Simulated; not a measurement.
# Lu2Br2O4H4Cl, PBE: a self-consistent calculation at fixed positions

Program: an electronic-structure code (development build), plane waves with its own PAW datasets. The cell is a crystal's, with a point defect. It was generated, and needn't be a real material.

## Input

Lengths are in Å, energies in eV and positions fractional. Keys for the starting density, mixing and convergence are left out.

```yaml
crystal:
  lattice:
    - [6.43625, 0.009093, 0.220976]
    - [0.005166, 3.657857, -0.056479]
    - [-1.528946, -0.10425, 6.655875]
  atoms:
    - { symbol: Lu, position: [0.281798, 0.268194, 0.126609] }
    - { symbol: Lu, position: [0.723196, 0.738254, 0.893421] }
    - { symbol: Br, position: [0.220036, 0.746636, 0.400753] }
    - { symbol: Br, position: [0.76895, 0.208609, 0.581181] }
    - { symbol: O, position: [0.105265, 0.757661, 0.924549] }
    - { symbol: O, position: [0.908974, 0.259547, 0.104543] }
    - { symbol: H, position: [0.11801, 0.756439, 0.772451] }
    - { symbol: H, position: [0.877337, 0.270088, 0.245841] }
    - { symbol: O, position: [0.567505, 0.746119, 0.169242] }
    - { symbol: O, position: [0.441432, 0.250786, 0.827381] }
    - { symbol: H, position: [0.647529, 0.764456, 0.289376] }
    - { symbol: H, position: [0.345224, 0.243248, 0.693683] }
    - { symbol: Cl, position: [0.91669, 0.491689, 0.390298] }
kpoints:
  mp_grid: { grid: [3, 5, 3], shift: [0.5, 0.5, 0.0] }
magnetization:
  spin_polarized: false
scf:
  occupations: { method: fermi_dirac, width: 0.0206 }
  lower_state_search: "off"
hamiltonian:
  pseudopotentials: { kind: paw }
  xc: pbe
basis:
  ecutwfc: 420
```

## Result

- Free energy: -38445.8553 eV per cell, -2957.3735 eV per atom (its zero depends on the PAW datasets)
- Energy extrapolated to zero smearing: -38445.8505 eV per cell
- Valence electrons: 99
- k-points at the start of the run: 23
- Spin: not polarised

Electrons near each atom are the smooth valence density's integral over a sphere (radii in Å: Lu 1.40, Br 1.40, O 0.95, H 0.66, Cl 1.28). The spheres may overlap, only waves up to 11 Å⁻¹ are summed, and the values aren't ionic charges.

| Atom | Electrons |
|---|---|
| Lu 1 | 22.79 |
| Lu 2 | 22.74 |
| Br 3 | 6.47 |
| Br 4 | 6.50 |
| O 5 | 5.76 |
| O 6 | 5.86 |
| H 7 | 0.85 |
| H 8 | 1.29 |
| O 9 | 5.94 |
| O 10 | 5.79 |
| H 11 | 1.33 |
| H 12 | 0.97 |
| Cl 13 | 7.11 |

Long-wave Fourier components of the smooth valence density, as its integral over the cell times exp(-iG·r), in electrons:

| h k l | d, Å | Re | Im |
|---|---|---|---|
| 0 0 1 | 6.702 | 33.8 | -7.41 |
| 1 0 0 | 6.322 | -2.27 | 3.08 |
| 1 0 -1 | 5.110 | 14.8 | 2.37 |
| 1 0 1 | 4.216 | -27.6 | -4.02 |
| 0 1 0 | 3.657 | -7.14 | -0.04 |
| 0 0 2 | 3.351 | 4.09 | 2.97 |
| 0 1 -1 | 3.252 | 16.9 | -1.56 |
| 1 0 -2 | 3.226 | 31.2 | 0.71 |
| 1 -1 0 | 3.170 | 24.2 | -1.00 |
| 0 1 1 | 3.169 | -17.4 | 6.29 |
| 2 0 0 | 3.161 | -27.7 | 3.34 |
| 1 1 0 | 3.160 | -29.3 | -0.38 |
| 2 0 -1 | 3.095 | -23.5 | -2.97 |
| 1 1 -1 | 3.003 | -16.3 | -2.13 |

This state isn't known to be the ground state.
